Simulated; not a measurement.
# S4GeHgCu2, LDA +U: a self-consistent calculation at fixed positions

Program: an electronic-structure code (development build), plane waves with its own PAW datasets. The cell matches entry 1532032 of the Crystallography Open Database, at 1.005 times its volume per atom.

## Input

Lengths are in Å, energies in eV and positions fractional. Keys for the starting density, mixing and convergence are left out.

```yaml
crystal:
  lattice:
    - [-2.74801034, 2.74801034, 5.27952716]
    - [2.74801034, -2.74801034, 5.27952716]
    - [2.74801034, 2.74801034, -5.27952716]
  atoms:
    - { symbol: S, position: [0.4, 0.4, 0.5358] }
    - { symbol: S, position: [0.6, 0.1358, 0.0] }
    - { symbol: S, position: [0.8642, 0.8642, 0.4642] }
    - { symbol: S, position: [0.1358, 0.6, 0.0] }
    - { symbol: Ge, position: [0.5, 0.5, 0.0] }
    - { symbol: Hg, position: [0.0, 0.0, 0.0] }
    - { symbol: Cu, position: [0.75, 0.25, 0.5], spin: 1.0 }
    - { symbol: Cu, position: [0.25, 0.75, 0.5], spin: 1.0 }
kpoints:
  mp_grid: { grid: [4, 4, 5], shift: [0.5, 0.5, 0.0] }
magnetization:
  spin_polarized: true
scf:
  occupations: { method: fermi_dirac }
  lower_state_search: "off"
hamiltonian:
  pseudopotentials: { kind: paw }
  xc: lda
  hubbard:
    projectors: all-electron-ortho-atomic
    sites: [{ species: Cu, l: d, u_eff: 6.84 }]
total_charge: 1
basis:
  ecutwfc: 420
```

## Result

- Free energy: -34336.6284 eV per cell, -4292.0785 eV per atom (its zero depends on the PAW datasets)
- Energy extrapolated to zero smearing: -34336.5630 eV per cell
- Valence electrons: 95
- k-points at the start of the run: 26
- Spin: collinear, with every site's spin moment under 0.01 μB

Electrons near each atom are the smooth valence density's integral over a sphere (radii in Å: S 1.32, Ge 1.40, Hg 1.40, Cu 1.40). The spheres may overlap, only waves up to 11 Å⁻¹ are summed, and the values aren't ionic charges.

| Atom | Electrons |
|---|---|
| S 1 | 5.29 |
| S 2 | 5.29 |
| S 3 | 5.29 |
| S 4 | 5.29 |
| Ge 5 | 13.17 |
| Hg 6 | 18.63 |
| Cu 7 | 18.75 |
| Cu 8 | 18.75 |

Long-wave Fourier components of the smooth valence density, as its integral over the cell times exp(-iG·r), in electrons:

| h k l | d, Å | Re | Im |
|---|---|---|---|
| 1 1 -1 | 5.279 | -7.27 | 0.00 |
| 0 1 0 | 4.875 | 3.37 | 0.00 |
| 0 1 -1 | 4.875 | 3.37 | 0.00 |
| 1 0 0 | 4.875 | 3.37 | 0.00 |
| 1 0 -1 | 4.875 | 3.37 | 0.00 |
| 0 0 1 | 3.886 | -6.40 | 0.00 |
| 1 -1 0 | 3.886 | -6.40 | 0.00 |
| 0 2 -1 | 3.130 | 52.3 | -10.8 |
| 1 1 0 | 3.130 | 52.3 | 10.8 |
| 1 1 -2 | 3.130 | 52.3 | 10.8 |
| 2 0 -1 | 3.130 | 52.3 | -10.8 |
| 1 2 -2 | 2.964 | 3.78 | 0.00 |
| 1 2 -1 | 2.964 | 3.78 | 0.00 |
| 2 1 -2 | 2.964 | 3.78 | 0.00 |

This state isn't known to be the ground state.
